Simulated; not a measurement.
# Pd4As4S4, r2SCAN: a self-consistent calculation at fixed positions

Program: an electronic-structure code (development build), plane waves with its own PAW datasets. The cell is a known structure type with other elements put in, at an estimated volume. It was generated, and needn't be a real material.

## Input

Lengths are in Å, energies in eV and positions fractional. Keys for the starting density, mixing and convergence are left out.

```yaml
crystal:
  lattice:
    - [5.747552, 0.0, 0.0]
    - [0.0, 5.747552, 0.0]
    - [0.0, 0.0, 5.747552]
  atoms:
    - { symbol: Pd, position: [0.0001, 0.0001, 0.0001] }
    - { symbol: Pd, position: [0.4999, 0.9999, 0.5001] }
    - { symbol: Pd, position: [0.5001, 0.4999, 0.9999] }
    - { symbol: Pd, position: [0.9999, 0.5001, 0.4999] }
    - { symbol: As, position: [0.6208, 0.6208, 0.6208] }
    - { symbol: As, position: [0.8792, 0.3792, 0.1208] }
    - { symbol: As, position: [0.1208, 0.8792, 0.3792] }
    - { symbol: As, position: [0.3792, 0.1208, 0.8792] }
    - { symbol: S, position: [0.3789, 0.3789, 0.3789] }
    - { symbol: S, position: [0.1211, 0.6211, 0.8789] }
    - { symbol: S, position: [0.8789, 0.1211, 0.6211] }
    - { symbol: S, position: [0.6211, 0.8789, 0.1211] }
kpoints:
  mp_grid: { grid: [3, 3, 3], shift: [0.5, 0.5, 0.5] }
magnetization:
  spin_polarized: false
scf:
  occupations: { method: fermi_dirac }
  lower_state_search: "off"
hamiltonian:
  pseudopotentials: { kind: paw }
  xc: r2scan
basis:
  ecutwfc: 500
```

## Result

- Free energy: -51027.7602 eV per cell, -4252.3133 eV per atom (its zero depends on the PAW datasets)
- Energy extrapolated to zero smearing: -51027.6692 eV per cell
- Valence electrons: 156
- k-points at the start of the run: 4
- Spin: not polarised

Electrons near each atom are the smooth valence density's integral over a sphere (radii in Å: Pd 1.40, As 1.40, S 1.32). The spheres may overlap, only waves up to 11 Å⁻¹ are summed, and the values aren't ionic charges.

| Atom | Electrons |
|---|---|
| Pd 1 | 17.81 |
| Pd 2 | 17.81 |
| Pd 3 | 17.81 |
| Pd 4 | 17.81 |
| As 5 | 14.32 |
| As 6 | 14.32 |
| As 7 | 14.32 |
| As 8 | 14.32 |
| S 9 | 5.54 |
| S 10 | 5.54 |
| S 11 | 5.54 |
| S 12 | 5.54 |

Long-wave Fourier components of the smooth valence density, as its integral over the cell times exp(-iG·r), in electrons:

| h k l | d, Å | Re | Im |
|---|---|---|---|
| 0 1 1 | 4.064 | 0.00 | -16.0 |
| 0 1 -1 | 4.064 | 0.00 | -16.0 |
| 1 0 1 | 4.064 | 0.00 | -16.0 |
| 1 0 -1 | 4.064 | 0.00 | 16.0 |
| 1 1 0 | 4.064 | 0.00 | -16.0 |
| 1 -1 0 | 4.064 | 0.00 | -16.0 |
| 1 1 1 | 3.318 | 29.3 | -9.89 |
| 1 1 -1 | 3.318 | 29.3 | 9.89 |
| 1 -1 1 | 3.318 | 29.3 | 9.89 |
| 1 -1 -1 | 3.318 | 29.3 | -9.89 |
| 0 0 2 | 2.874 | 47.5 | 0.00 |
| 0 2 0 | 2.874 | 47.5 | 0.00 |
| 2 0 0 | 2.874 | 47.5 | 0.00 |
| 0 1 2 | 2.570 | 0.00 | 20.2 |

This state isn't known to be the ground state.
